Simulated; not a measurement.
# YB2Ir3, PBE: a self-consistent calculation at fixed positions

Program: an electronic-structure code (development build), plane waves with its own PAW datasets. The cell is a known structure type with other elements put in, then strained and with its atoms displaced. It was generated, and needn't be a real material.

## Input

Lengths are in Å, energies in eV and positions fractional. Keys for the starting density, mixing and convergence are left out.

```yaml
crystal:
  lattice:
    - [5.459044, 0.000255, 0.002796]
    - [-2.729301, 4.722339, -0.000685]
    - [0.001545, 0.000455, 3.014021]
  atoms:
    - { symbol: "Y", position: [0.999713, 0.989076, 0.021642] }
    - { symbol: B, position: [0.268661, 0.636508, 0.019507] }
    - { symbol: B, position: [0.684399, 0.332593, 0.994779] }
    - { symbol: Ir, position: [0.505111, 0.009302, 0.473778] }
    - { symbol: Ir, position: [0.498421, 0.484953, 0.463467] }
    - { symbol: Ir, position: [0.022288, 0.50338, 0.497911] }
kpoints:
  mp_grid: { grid: [4, 4, 6], shift: [0.0, 0.0, 0.5] }
magnetization:
  spin_polarized: false
scf:
  occupations: { method: fermi_dirac }
  lower_state_search: "off"
hamiltonian:
  pseudopotentials: { kind: paw }
  xc: pbe
basis:
  ecutwfc: 420
```

## Result

- Free energy: -39969.1592 eV per cell, -6661.5265 eV per atom (its zero depends on the PAW datasets)
- Energy extrapolated to zero smearing: -39969.1305 eV per cell
- Valence electrons: 68
- k-points at the start of the run: 48
- Spin: not polarised

Electrons near each atom are the smooth valence density's integral over a sphere (radii in Å: Y 1.40, B 1.15, Ir 1.40). The spheres may overlap, only waves up to 11 Å⁻¹ are summed, and the values aren't ionic charges.

| Atom | Electrons |
|---|---|
| Y 1 | 9.01 |
| B 2 | 3.70 |
| B 3 | 3.35 |
| Ir 4 | 16.36 |
| Ir 5 | 16.31 |
| Ir 6 | 16.84 |

Long-wave Fourier components of the smooth valence density, as its integral over the cell times exp(-iG·r), in electrons:

| h k l | d, Å | Re | Im |
|---|---|---|---|
| 1 0 0 | 4.727 | -6.97 | -1.77 |
| 1 -1 0 | 4.726 | -8.41 | -0.56 |
| 0 1 0 | 4.723 | -8.18 | -1.49 |
| 0 0 1 | 3.014 | -21.6 | -4.96 |
| 2 -1 0 | 2.729 | -2.17 | 3.15 |
| 1 1 0 | 2.727 | -2.36 | 4.17 |
| 1 -2 0 | 2.727 | -2.05 | -0.76 |
| 1 0 1 | 2.542 | 11.5 | 3.49 |
| 1 -1 1 | 2.542 | 11.1 | -1.35 |
| 0 1 1 | 2.541 | 11.0 | 1.36 |
| 1 -1 -1 | 2.540 | 11.3 | 0.49 |
| 0 1 -1 | 2.540 | 11.2 | 1.10 |
| 1 0 -1 | 2.540 | 11.8 | -1.66 |
| 2 0 0 | 2.363 | 24.4 | -2.99 |

This state isn't known to be the ground state.
